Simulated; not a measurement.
# F6NaTbRb2, PBEsol +U: a self-consistent calculation at fixed positions

Program: an electronic-structure code (development build), plane waves with its own PAW datasets. The cell is a known structure type with other elements put in, at an estimated volume. It was generated, and needn't be a real material.

## Input

Lengths are in Å, energies in eV and positions fractional. Keys for the starting density, mixing and convergence are left out.

```yaml
crystal:
  lattice:
    - [0.0, 4.495096, 4.495096]
    - [4.495096, 0.0, 4.495096]
    - [4.495096, 4.495096, 0.0]
  atoms:
    - { symbol: F, position: [0.756, 0.244, 0.244] }
    - { symbol: F, position: [0.244, 0.756, 0.244] }
    - { symbol: F, position: [0.244, 0.756, 0.756] }
    - { symbol: F, position: [0.756, 0.244, 0.756] }
    - { symbol: F, position: [0.244, 0.244, 0.756] }
    - { symbol: F, position: [0.756, 0.756, 0.244] }
    - { symbol: Na, position: [0.5, 0.5, 0.5] }
    - { symbol: Tb, position: [0.0, 0.0, 0.0] }
    - { symbol: Rb, position: [0.25, 0.25, 0.25] }
    - { symbol: Rb, position: [0.75, 0.75, 0.75] }
kpoints:
  mp_grid: { grid: [4, 4, 4], shift: [0.0, 0.0, 0.0] }
magnetization:
  spin_polarized: true
scf:
  occupations: { method: fermi_dirac }
hamiltonian:
  pseudopotentials: { kind: paw }
  xc: pbesol
  hubbard:
    projectors: all-electron-ortho-atomic
    sites: [{ species: Tb, l: f, u_eff: 7.31 }]
    double_counting: amf
basis:
  ecutwfc: 420
```

## Result

- Free energy: -22573.1716 eV per cell, -2257.3172 eV per atom (its zero depends on the PAW datasets)
- Energy extrapolated to zero smearing: -22573.1716 eV per cell
- Valence electrons: 88
- k-points at the start of the run: 36 (the crystal's symmetry wasn't imposed)
- Spin: collinear, with every site's spin moment under 0.01 μB

Electrons near each atom are the smooth valence density's integral over a sphere (radii in Å: F 0.96, Na 1.40, Tb 1.40, Rb 1.40). The spheres may overlap, only waves up to 11 Å⁻¹ are summed, and the values aren't ionic charges.

| Atom | Electrons |
|---|---|
| F 1 | 6.70 |
| F 2 | 6.70 |
| F 3 | 6.70 |
| F 4 | 6.70 |
| F 5 | 6.70 |
| F 6 | 6.70 |
| Na 7 | 8.43 |
| Tb 8 | 16.92 |
| Rb 9 | 7.44 |
| Rb 10 | 7.44 |

Eigenvalues of the Hubbard occupation matrices (spin up; spin down):

- Tb 8 4f: 0.01 0.01 0.01 1.00 1.00 1.00 1.00; 0.01 0.01 0.01 1.00 1.00 1.00 1.00

Long-wave Fourier components of the smooth valence density, as its integral over the cell times exp(-iG·r), in electrons:

| h k l | d, Å | Re | Im |
|---|---|---|---|
| 0 0 1 | 5.191 | 8.98 | 0.00 |
| 0 1 0 | 5.191 | 8.98 | 0.00 |
| 1 0 0 | 5.191 | 8.98 | 0.00 |
| 1 1 1 | 5.191 | 8.98 | 0.00 |
| 0 1 1 | 4.495 | 22.9 | 0.00 |
| 1 0 1 | 4.495 | 22.9 | 0.00 |
| 1 1 0 | 4.495 | 22.9 | 0.00 |
| 0 1 -1 | 3.179 | 16.4 | 0.00 |
| 1 0 -1 | 3.179 | 16.4 | 0.00 |
| 1 1 2 | 3.179 | 16.4 | 0.00 |
| 1 -1 0 | 3.179 | 16.4 | 0.00 |
| 1 2 1 | 3.179 | 16.4 | 0.00 |
| 2 1 1 | 3.179 | 16.4 | 0.00 |
| 0 1 2 | 2.711 | 3.86 | 0.00 |

This state isn't known to be the ground state. An open f shell has many self-consistent states, and a run often ends in a higher one.
